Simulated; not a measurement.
# Hg2Cl2, r2SCAN with spin-orbit coupling: a self-consistent calculation at fixed positions

Program: an electronic-structure code (development build), plane waves with its own PAW datasets. The cell is strained, with displaced atoms. It was generated, and needn't be a real material.

## Input

Lengths are in Å, energies in eV and positions fractional. Keys for the starting density, mixing and convergence are left out.

```yaml
crystal:
  lattice:
    - [0.046477, 4.533727, 0.023596]
    - [4.384984, 0.046477, -0.007698]
    - [2.225129, 2.261295, -5.467501]
  atoms:
    - { symbol: Hg, position: [0.073441, 0.106032, 0.771058] }
    - { symbol: Hg, position: [0.899889, 0.86255, 0.248552] }
    - { symbol: Cl, position: [0.328176, 0.359689, 0.294192] }
    - { symbol: Cl, position: [0.675661, 0.649342, 0.696868] }
kpoints:
  mp_grid: { grid: [4, 5, 4], shift: [0.5, 0.5, 0.5] }
magnetization:
  noncollinear: true
  spin_orbit: true
scf:
  occupations: { method: fermi_dirac }
hamiltonian:
  pseudopotentials: { kind: paw_fr }
  xc: r2scan
basis:
  ecutwfc: 500
```

## Result

- Free energy: -29774.7842 eV per cell, -7443.6961 eV per atom (its zero depends on the PAW datasets)
- Energy extrapolated to zero smearing: -29774.7842 eV per cell
- Valence electrons: 54
- k-points at the start of the run: 40
- Spin: spinor wavefunctions, with every site's spin moment under 0.01 μB

Electrons near each atom are the smooth valence density's integral over a sphere (radii in Å: Hg 1.40, Cl 1.28). The spheres may overlap, only waves up to 11 Å⁻¹ are summed, and the values aren't ionic charges.

| Atom | Electrons |
|---|---|
| Hg 1 | 18.47 |
| Hg 2 | 18.51 |
| Cl 3 | 6.17 |
| Cl 4 | 6.20 |

Long-wave Fourier components of the smooth valence density, as the integral over the cell of the density times exp(-iG·r), in electrons:

| h k l | d, Å | Re | Im |
|---|---|---|---|
| 0 0 1 | 5.475 | -0.91 | -0.27 |
| 1 0 0 | 4.204 | 21.8 | 2.24 |
| 1 0 1 | 4.173 | 10.9 | 0.30 |
| 0 1 1 | 4.075 | 17.1 | 0.85 |
| 0 1 0 | 4.065 | 15.9 | 2.31 |
| 1 1 1 | 3.185 | 33.0 | 3.01 |
| 1 -1 0 | 3.119 | 32.4 | -0.25 |
| 1 0 -1 | 2.858 | -4.27 | -1.85 |
| 1 0 2 | 2.828 | -12.5 | 0.99 |
| 0 1 2 | 2.810 | -8.33 | 0.54 |
| 0 1 -1 | 2.800 | -8.78 | -2.74 |
| 1 1 0 | 2.759 | 3.37 | 1.21 |
| 1 1 2 | 2.747 | -3.74 | -0.16 |
| 0 0 2 | 2.738 | -27.5 | 2.53 |

This state isn't known to be the ground state.
